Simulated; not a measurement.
# O, r2SCAN: a self-consistent calculation at fixed positions

Program: an electronic-structure code (development build), plane waves with its own PAW datasets. The cell is a known structure type with other elements put in, then strained and with its atoms displaced. It was generated, and needn't be a real material.

## Input

Lengths are in Å, energies in eV and positions fractional. Keys for the starting density, mixing and convergence are left out.

```yaml
crystal:
  lattice:
    - [0.001804, 1.647973, 1.628755]
    - [1.652936, -0.009406, 1.639964]
    - [1.633746, 1.639992, 0.009785]
  atoms:
    - { symbol: O, position: [0.074591, 0.982748, 0.925813] }
kpoints:
  mp_grid: { grid: [9, 9, 9], shift: [0.0, 0.5, 0.5] }
magnetization:
  spin_polarized: false
scf:
  occupations: { method: fermi_dirac }
  lower_state_search: "off"
hamiltonian:
  pseudopotentials: { kind: paw }
  xc: r2scan
basis:
  ecutwfc: 500
```

## Result

- Free energy: -562.8796 eV per cell, -562.8796 eV per atom (its zero depends on the PAW datasets)
- Energy extrapolated to zero smearing: -562.8563 eV per cell
- Valence electrons: 6
- k-points at the start of the run: 365
- Spin: not polarised

Electrons near each atom are the smooth valence density's integral over a sphere (radii in Å: O 0.95). The spheres may overlap, only waves up to 11 Å⁻¹ are summed, and the values aren't ionic charges.

| Atom | Electrons |
|---|---|
| O 1 | 5.07 |

Long-wave Fourier components of the smooth valence density, as its integral over the cell times exp(-iG·r), in electrons:

| h k l | d, Å | Re | Im |
|---|---|---|---|
| 0 1 0 | 1.909 | 2.62 | 0.28 |
| 1 1 1 | 1.895 | 2.59 | 0.28 |
| 1 0 0 | 1.892 | 2.32 | -1.18 |
| 0 0 1 | 1.880 | 2.31 | 1.16 |
| 1 0 1 | 1.649 | 2.08 | -0.01 |
| 0 1 1 | 1.642 | 1.73 | 1.12 |
| 1 1 0 | 1.629 | 1.90 | -0.72 |
| 1 -1 0 | 1.170 | 0.76 | -0.49 |
| 1 2 1 | 1.164 | 0.87 | 0.19 |
| 0 1 -1 | 1.159 | 0.83 | -0.31 |
| 2 1 1 | 1.158 | 0.82 | -0.31 |
| 1 1 2 | 1.157 | 0.74 | 0.48 |
| 1 0 -1 | 1.149 | 0.52 | -0.70 |
| 1 -1 1 | 0.997 | 0.50 | -0.06 |

This state isn't known to be the ground state.
